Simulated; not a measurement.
# SeBeN4, a composed functional: a self-consistent calculation at fixed positions

Program: an electronic-structure code (development build), plane waves with its own PAW datasets. The cell is a known structure type with other elements put in, at an estimated volume. It was generated, and needn't be a real material.

## Input

Lengths are in Å, energies in eV and positions fractional. Keys for the starting density, mixing and convergence are left out.

```yaml
crystal:
  lattice:
    - [0.0, 4.740143, 0.0]
    - [4.740143, 0.0, 0.0]
    - [2.370071, 2.370071, -3.642203]
  atoms:
    - { symbol: Se, position: [0.0, 0.0, 0.0] }
    - { symbol: Be, position: [0.75, 0.25, 0.5] }
    - { symbol: "N", position: [0.364, 0.002, 0.74] }
    - { symbol: "N", position: [0.998, 0.104, 0.26] }
    - { symbol: "N", position: [0.896, 0.258, 0.74] }
    - { symbol: "N", position: [0.742, 0.636, 0.26] }
kpoints:
  mp_grid: { grid: [5, 5, 5], shift: [0.0, 0.0, 0.5] }
magnetization:
  spin_polarized: false
scf:
  occupations: { method: fermi_dirac, width: 0.0681 }
  lower_state_search: "off"
hamiltonian:
  pseudopotentials: { kind: paw }
  xc: { exchange: { b88: 0.72, rpbe: 0.28 }, correlation: lyp }
basis:
  ecutwfc: 420
```

## Result

- Free energy: -7101.9619 eV per cell, -1183.6603 eV per atom (its zero depends on the PAW datasets)
- Energy extrapolated to zero smearing: -7101.9251 eV per cell
- Valence electrons: 38
- k-points at the start of the run: 21
- Spin: not polarised

Electrons near each atom are the smooth valence density's integral over a sphere (radii in Å: Se 1.40, Be 1.31, N 1.02). The spheres may overlap, only waves up to 11 Å⁻¹ are summed, and the values aren't ionic charges.

| Atom | Electrons |
|---|---|
| Se 1 | 18.99 |
| Be 2 | 4.17 |
| N 3 | 5.11 |
| N 4 | 5.11 |
| N 5 | 5.11 |
| N 6 | 5.11 |

Long-wave Fourier components of the smooth valence density, as its integral over the cell times exp(-iG·r), in electrons:

| h k l | d, Å | Re | Im |
|---|---|---|---|
| 0 1 0 | 3.973 | 16.6 | -4.39 |
| 0 1 1 | 3.973 | 16.6 | 4.39 |
| 1 0 0 | 3.973 | 16.6 | 4.39 |
| 1 0 1 | 3.973 | 16.6 | -4.39 |
| 0 0 1 | 3.642 | 9.90 | 0.00 |
| 1 1 1 | 3.352 | 11.6 | 0.00 |
| 1 -1 0 | 3.352 | 11.6 | 0.00 |
| 1 1 2 | 2.466 | 9.67 | 8.11 |
| 1 -1 1 | 2.466 | 9.67 | -8.11 |
| 1 -1 -1 | 2.466 | 9.67 | 8.11 |
| 1 1 0 | 2.466 | 9.67 | -8.11 |
| 0 2 1 | 2.370 | 3.95 | 0.00 |
| 2 0 1 | 2.370 | 3.95 | 0.00 |
| 0 1 2 | 2.161 | 5.54 | 1.61 |

This state isn't known to be the ground state.
